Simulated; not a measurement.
# Au3SNb2, a composed functional: a self-consistent calculation at fixed positions

Program: an electronic-structure code (development build), plane waves with its own PAW datasets. The cell is a crystal's, with a point defect. It was generated, and needn't be a real material.

## Input

Lengths are in Å, energies in eV and positions fractional. Keys for the starting density, mixing and convergence are left out.

```yaml
crystal:
  lattice:
    - [4.570237, -0.039506, -0.002911]
    - [-2.319331, 3.922158, -0.001675]
    - [-0.003435, -0.004265, 5.369903]
  atoms:
    - { symbol: Au, position: [0.323588, 0.630372, 0.244273] }
    - { symbol: S, position: [0.285569, 0.684369, 0.747273] }
    - { symbol: Au, position: [0.648745, 0.297956, 0.277253] }
    - { symbol: Au, position: [0.658854, 0.304653, 0.722088] }
    - { symbol: Nb, position: [0.954086, 0.939837, 0.005024] }
    - { symbol: Nb, position: [0.000958, 0.983178, 0.475599] }
kpoints:
  mp_grid: { grid: [3, 3, 2], shift: [0, 0, 0] }
magnetization:
  spin_polarized: false
scf:
  occupations: { method: methfessel_paxton, width: 0.0458 }
hamiltonian:
  pseudopotentials: { kind: paw }
  xc: { exchange: pbesol, correlation: pbesol, exx: { coeff: 0.052 } }
total_charge: 1
basis:
  ecutwfc: 420
```

## Result

The hybrid ran on the mesh above. Its free energy and density were then corrected to a 5×5×4 mesh, by adding the change that a PBEsol run showed between the two meshes.

- Free energy: -48949.4321 eV per cell, -8158.2387 eV per atom (its zero depends on the PAW datasets)
- Valence electrons: 88
- k-points at the start of the run: 10
- Spin: not polarised

Electrons near each atom are the smooth valence density's integral over a sphere (radii in Å: Au 1.40, S 1.32, Nb 1.40). The spheres may overlap, only waves up to 11 Å⁻¹ are summed, and the values aren't ionic charges.

| Atom | Electrons |
|---|---|
| Au 1 | 18.09 |
| S 2 | 5.35 |
| Au 3 | 18.25 |
| Au 4 | 18.15 |
| Nb 5 | 11.22 |
| Nb 6 | 11.33 |

Long-wave Fourier components of the smooth valence density, as its integral over the cell times exp(-iG·r), in electrons:

| h k l | d, Å | Re | Im |
|---|---|---|---|
| 0 0 1 | 5.370 | -4.95 | -13.5 |
| 1 -1 0 | 3.974 | -7.64 | -9.03 |
| 1 0 0 | 3.914 | -6.27 | 9.43 |
| 0 1 0 | 3.902 | -3.48 | -9.01 |
| 1 -1 -1 | 3.195 | -7.06 | 3.51 |
| 1 -1 1 | 3.194 | 12.1 | 4.37 |
| 1 0 -1 | 3.166 | 10.6 | -5.82 |
| 1 0 1 | 3.160 | -6.59 | 2.33 |
| 0 1 -1 | 3.159 | -5.76 | 0.80 |
| 0 1 1 | 3.154 | 7.05 | 11.5 |
| 0 0 2 | 2.685 | -21.0 | 0.47 |
| 2 -1 0 | 2.285 | 36.1 | -0.38 |
| 1 -2 0 | 2.278 | 34.1 | -11.2 |
| 1 1 0 | 2.244 | 33.6 | 10.6 |

This state isn't known to be the ground state.
